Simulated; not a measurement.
# Ir2As4Cu2, r2SCAN: a self-consistent calculation at fixed positions

Program: an electronic-structure code (development build), plane waves with its own PAW datasets. The cell is a known structure type with other elements put in, then strained and with its atoms displaced. It was generated, and needn't be a real material.

## Input

Lengths are in Å, energies in eV and positions fractional. Keys for the starting density, mixing and convergence are left out.

```yaml
crystal:
  lattice:
    - [3.634375, -0.007513, -0.004296]
    - [-0.007513, 3.630928, -0.006429]
    - [-0.010892, -0.016299, 9.207604]
  atoms:
    - { symbol: Ir, position: [0.201076, 0.262123, 0.211916] }
    - { symbol: Ir, position: [0.736016, 0.739581, 0.76692] }
    - { symbol: As, position: [0.719864, 0.258942, 0.991749] }
    - { symbol: As, position: [0.283126, 0.856763, 0.993928] }
    - { symbol: As, position: [0.760715, 0.810549, 0.347073] }
    - { symbol: As, position: [0.225803, 0.230707, 0.647743] }
    - { symbol: Cu, position: [0.766603, 0.260045, 0.507565] }
    - { symbol: Cu, position: [0.222487, 0.707581, 0.489447] }
kpoints:
  mp_grid: { grid: [5, 5, 2], shift: [0.0, 0.5, 0.5] }
magnetization:
  spin_polarized: false
scf:
  occupations: { method: fermi_dirac }
  lower_state_search: "off"
hamiltonian:
  pseudopotentials: { kind: paw }
  xc: r2scan
basis:
  ecutwfc: 500
```

## Result

- Free energy: -56612.1799 eV per cell, -7076.5225 eV per atom (its zero depends on the PAW datasets)
- Energy extrapolated to zero smearing: -56612.0959 eV per cell
- Valence electrons: 132
- k-points at the start of the run: 25
- Spin: not polarised

Electrons near each atom are the smooth valence density's integral over a sphere (radii in Å: Ir 1.40, As 1.40, Cu 1.40). The spheres may overlap, only waves up to 11 Å⁻¹ are summed, and the values aren't ionic charges.

| Atom | Electrons |
|---|---|
| Ir 1 | 15.89 |
| Ir 2 | 15.88 |
| As 3 | 14.46 |
| As 4 | 14.52 |
| As 5 | 14.54 |
| As 6 | 14.59 |
| Cu 7 | 19.42 |
| Cu 8 | 19.30 |

Long-wave Fourier components of the smooth valence density, as its integral over the cell times exp(-iG·r), in electrons:

| h k l | d, Å | Re | Im |
|---|---|---|---|
| 0 0 1 | 9.207 | -19.4 | 1.02 |
| 0 0 2 | 4.604 | 25.1 | -0.76 |
| 1 0 0 | 3.634 | 4.95 | 0.80 |
| 0 1 0 | 3.631 | 5.08 | -3.61 |
| 1 0 -1 | 3.383 | -3.41 | 2.58 |
| 0 1 -1 | 3.382 | 10.8 | -0.80 |
| 1 0 1 | 3.378 | -15.0 | -5.11 |
| 0 1 1 | 3.374 | 4.67 | -4.28 |
| 0 0 3 | 3.069 | 0.54 | 0.84 |
| 1 0 -2 | 2.856 | 19.3 | 0.82 |
| 0 1 -2 | 2.856 | 27.4 | -6.28 |
| 1 0 2 | 2.849 | -23.8 | -4.14 |
| 0 1 2 | 2.846 | -26.3 | -1.40 |
| 1 -1 0 | 2.574 | -9.92 | 2.02 |

This state isn't known to be the ground state.
